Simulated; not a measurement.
# Na2Sb2O6, PBE with spin-orbit coupling: a self-consistent calculation at fixed positions

Program: an electronic-structure code (development build), plane waves with its own PAW datasets. The cell is strained, with displaced atoms. It was generated, and needn't be a real material.

## Input

Lengths are in Å, energies in eV and positions fractional. Keys for the starting density, mixing and convergence are left out.

```yaml
crystal:
  lattice:
    - [2.671984, 4.585468, 0.012782]
    - [-2.679413, 4.589757, -0.010371]
    - [0.025672, -3.05701, 5.262164]
  atoms:
    - { symbol: Na, position: [0.641124, 0.629994, 0.939663] }
    - { symbol: Na, position: [0.398288, 0.370273, 0.122622] }
    - { symbol: Sb, position: [0.852208, 0.826295, 0.518889] }
    - { symbol: Sb, position: [0.200755, 0.111927, 0.471067] }
    - { symbol: O, position: [0.752918, 0.079997, 0.284009] }
    - { symbol: O, position: [0.451798, 0.787984, 0.258809] }
    - { symbol: O, position: [0.085715, 0.408391, 0.298517] }
    - { symbol: O, position: [0.259747, 0.91598, 0.693419] }
    - { symbol: O, position: [0.520511, 0.250623, 0.740428] }
    - { symbol: O, position: [0.969287, 0.562525, 0.698514] }
kpoints:
  mp_grid: { grid: [4, 4, 4], shift: [0.5, 0.0, 0.5] }
magnetization:
  noncollinear: true
  spin_orbit: true
scf:
  occupations: { method: fermi_dirac, width: 0.0913 }
hamiltonian:
  pseudopotentials: { kind: paw_fr }
  xc: pbe
basis:
  ecutwfc: 420
```

## Result

- Free energy: -19349.4673 eV per cell, -1934.9467 eV per atom (its zero depends on the PAW datasets)
- Energy extrapolated to zero smearing: -19349.4673 eV per cell
- Valence electrons: 84
- k-points at the start of the run: 32
- Spin: spinor wavefunctions, with every site's spin moment under 0.01 μB

Electrons near each atom are the smooth valence density's integral over a sphere (radii in Å: Na 1.40, Sb 1.40, O 0.95). The spheres may overlap, only waves up to 11 Å⁻¹ are summed, and the values aren't ionic charges.

| Atom | Electrons |
|---|---|
| Na 1 | 8.56 |
| Na 2 | 8.79 |
| Sb 3 | 13.59 |
| Sb 4 | 13.97 |
| O 5 | 5.63 |
| O 6 | 5.78 |
| O 7 | 5.74 |
| O 8 | 5.73 |
| O 9 | 5.66 |
| O 10 | 5.75 |

Long-wave Fourier components of the smooth valence density, as the integral over the cell of the density times exp(-iG·r), in electrons:

| h k l | d, Å | Re | Im |
|---|---|---|---|
| 0 0 1 | 5.263 | -17.8 | -3.55 |
| 1 0 0 | 4.443 | -1.71 | -2.90 |
| 0 1 0 | 4.431 | 4.21 | 1.71 |
| 1 1 -1 | 4.405 | 8.24 | -0.42 |
| 0 1 -1 | 4.004 | -13.4 | -0.44 |
| 1 0 -1 | 3.973 | -16.4 | 2.33 |
| 1 1 0 | 3.967 | -13.0 | 0.51 |
| 1 0 1 | 3.012 | -20.9 | 6.57 |
| 0 1 1 | 2.992 | -24.3 | -2.05 |
| 1 1 -2 | 2.991 | -17.8 | -3.49 |
| 1 -1 0 | 2.676 | 15.0 | -5.93 |
| 1 2 -1 | 2.657 | 14.7 | 4.45 |
| 2 1 -1 | 2.654 | 19.1 | -3.63 |
| 0 0 2 | 2.631 | -1.75 | -2.17 |

This state isn't known to be the ground state.
